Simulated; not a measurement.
# NaBiCs2Br6, PBE: a self-consistent calculation at fixed positions

Program: an electronic-structure code (development build), plane waves with its own PAW datasets. The cell is a known structure type with other elements put in, then strained and with its atoms displaced. It was generated, and needn't be a real material.

## Input

Lengths are in Å, energies in eV and positions fractional. Keys for the starting density, mixing and convergence are left out.

```yaml
crystal:
  lattice:
    - [0.004996, 5.548874, 5.552144]
    - [5.549817, 0.00384, 5.5533]
    - [5.548223, 5.548436, 0.005434]
  atoms:
    - { symbol: Na, position: [0.010473, 0.990546, 0.02091] }
    - { symbol: Bi, position: [0.535613, 0.513554, 0.459634] }
    - { symbol: Cs, position: [0.272712, 0.229839, 0.218106] }
    - { symbol: Cs, position: [0.770381, 0.738732, 0.722256] }
    - { symbol: Br, position: [0.758775, 0.231572, 0.259399] }
    - { symbol: Br, position: [0.235008, 0.785835, 0.247354] }
    - { symbol: Br, position: [0.26459, 0.727797, 0.751664] }
    - { symbol: Br, position: [0.75774, 0.241495, 0.772973] }
    - { symbol: Br, position: [0.224813, 0.255811, 0.772937] }
    - { symbol: Br, position: [0.75225, 0.749138, 0.246274] }
kpoints:
  mp_grid: { grid: [3, 3, 3], shift: [0.5, 0.5, 0.5] }
magnetization:
  spin_polarized: false
scf:
  occupations: { method: fermi_dirac }
  lower_state_search: "off"
hamiltonian:
  pseudopotentials: { kind: paw }
  xc: pbe
basis:
  ecutwfc: 420
```

## Result

- Free energy: -41936.1509 eV per cell, -4193.6151 eV per atom (its zero depends on the PAW datasets)
- Energy extrapolated to zero smearing: -41936.1509 eV per cell
- Valence electrons: 84
- k-points at the start of the run: 14
- Spin: not polarised

Electrons near each atom are the smooth valence density's integral over a sphere (radii in Å: Na 1.40, Bi 1.40, Cs 1.40, Br 1.40). The spheres may overlap, only waves up to 11 Å⁻¹ are summed, and the values aren't ionic charges.

| Atom | Electrons |
|---|---|
| Na 1 | 8.48 |
| Bi 2 | 12.67 |
| Cs 3 | 6.68 |
| Cs 4 | 6.68 |
| Br 5 | 6.14 |
| Br 6 | 6.13 |
| Br 7 | 6.10 |
| Br 8 | 6.08 |
| Br 9 | 6.10 |
| Br 10 | 6.19 |

Long-wave Fourier components of the smooth valence density, as its integral over the cell times exp(-iG·r), in electrons:

| h k l | d, Å | Re | Im |
|---|---|---|---|
| 1 1 1 | 6.412 | -5.16 | -0.60 |
| 0 1 0 | 6.406 | -2.72 | 1.26 |
| 1 0 0 | 6.404 | -2.54 | 2.15 |
| 0 0 1 | 6.403 | -2.23 | -4.00 |
| 1 1 0 | 5.550 | 17.8 | -3.94 |
| 1 0 1 | 5.547 | 18.2 | -2.46 |
| 0 1 1 | 5.546 | 18.4 | -5.63 |
| 1 2 1 | 3.925 | 17.1 | -2.56 |
| 2 1 1 | 3.925 | 17.2 | -4.24 |
| 1 1 2 | 3.923 | 16.8 | 4.22 |
| 0 1 -1 | 3.922 | 17.0 | -1.56 |
| 1 0 -1 | 3.921 | 16.3 | -7.00 |
| 1 -1 0 | 3.921 | 17.6 | -2.85 |
| 2 2 1 | 3.348 | -1.64 | 2.16 |

This state isn't known to be the ground state.
